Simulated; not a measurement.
# RuB, PBE: a self-consistent calculation at fixed positions

Program: an electronic-structure code (development build), plane waves with its own PAW datasets. The system is an isolated atom, molecule or cluster in a periodic box.

## Input

Lengths are in Å, energies in eV and positions fractional. Keys for the starting density, mixing and convergence are left out.

```yaml
crystal:
  lattice:
    - [10.815153, 0.0, 0.0]
    - [0.0, 12.835285, 0.0]
    - [0.0, 0.0, 10.017191]
  atoms:
    - { symbol: Ru, position: [0.952926, 0.417618, 0.011827] }
    - { symbol: B, position: [0.052158, 0.236915, 0.100539] }
kpoints:
  mp_grid: { grid: [1, 1, 1], shift: [0.0, 0.0, 0.0] }
magnetization:
  spin_polarized: false
scf:
  occupations: { method: fermi_dirac, width: 0.1049 }
  lower_state_search: "off"
hamiltonian:
  pseudopotentials: { kind: paw }
  xc: pbe
basis:
  ecutwfc: 420
```

## Result

- Free energy: -6022.7272 eV per cell, -3011.3636 eV per atom (its zero depends on the PAW datasets)
- Energy extrapolated to zero smearing: -6022.4903 eV per cell
- Valence electrons: 19
- k-points at the start of the run: 1
- Spin: not polarised

Electrons near each atom are the smooth valence density's integral over a sphere (radii in Å: Ru 1.40, B 1.15). The spheres may overlap, only waves up to 11 Å⁻¹ are summed, and the values aren't ionic charges.

| Atom | Electrons |
|---|---|
| Ru 1 | 14.58 |
| B 2 | 1.91 |

Long-wave Fourier components of the smooth valence density, as its integral over the cell times exp(-iG·r), in electrons:

| h k l | d, Å | Re | Im |
|---|---|---|---|
| 0 1 0 | 12.835 | -13.1 | -10.6 |
| 1 0 0 | 10.815 | 17.3 | 3.49 |
| 0 0 1 | 10.017 | 17.4 | -2.81 |
| 1 1 0 | 8.271 | -10.8 | -13.4 |
| 1 -1 0 | 8.271 | -13.3 | 5.77 |
| 0 1 1 | 7.897 | -14.7 | -8.60 |
| 0 1 -1 | 7.897 | -10.4 | -10.2 |
| 1 0 1 | 7.349 | 15.6 | 1.01 |
| 1 0 -1 | 7.349 | 16.0 | 6.03 |
| 0 2 0 | 6.418 | 4.70 | 11.7 |
| 1 1 1 | 6.378 | -12.3 | -11.1 |
| 1 1 -1 | 6.378 | -7.93 | -13.2 |
| 1 -1 1 | 6.378 | -11.3 | 5.41 |
| 1 -1 -1 | 6.378 | -14.5 | 4.52 |

This state isn't known to be the ground state.
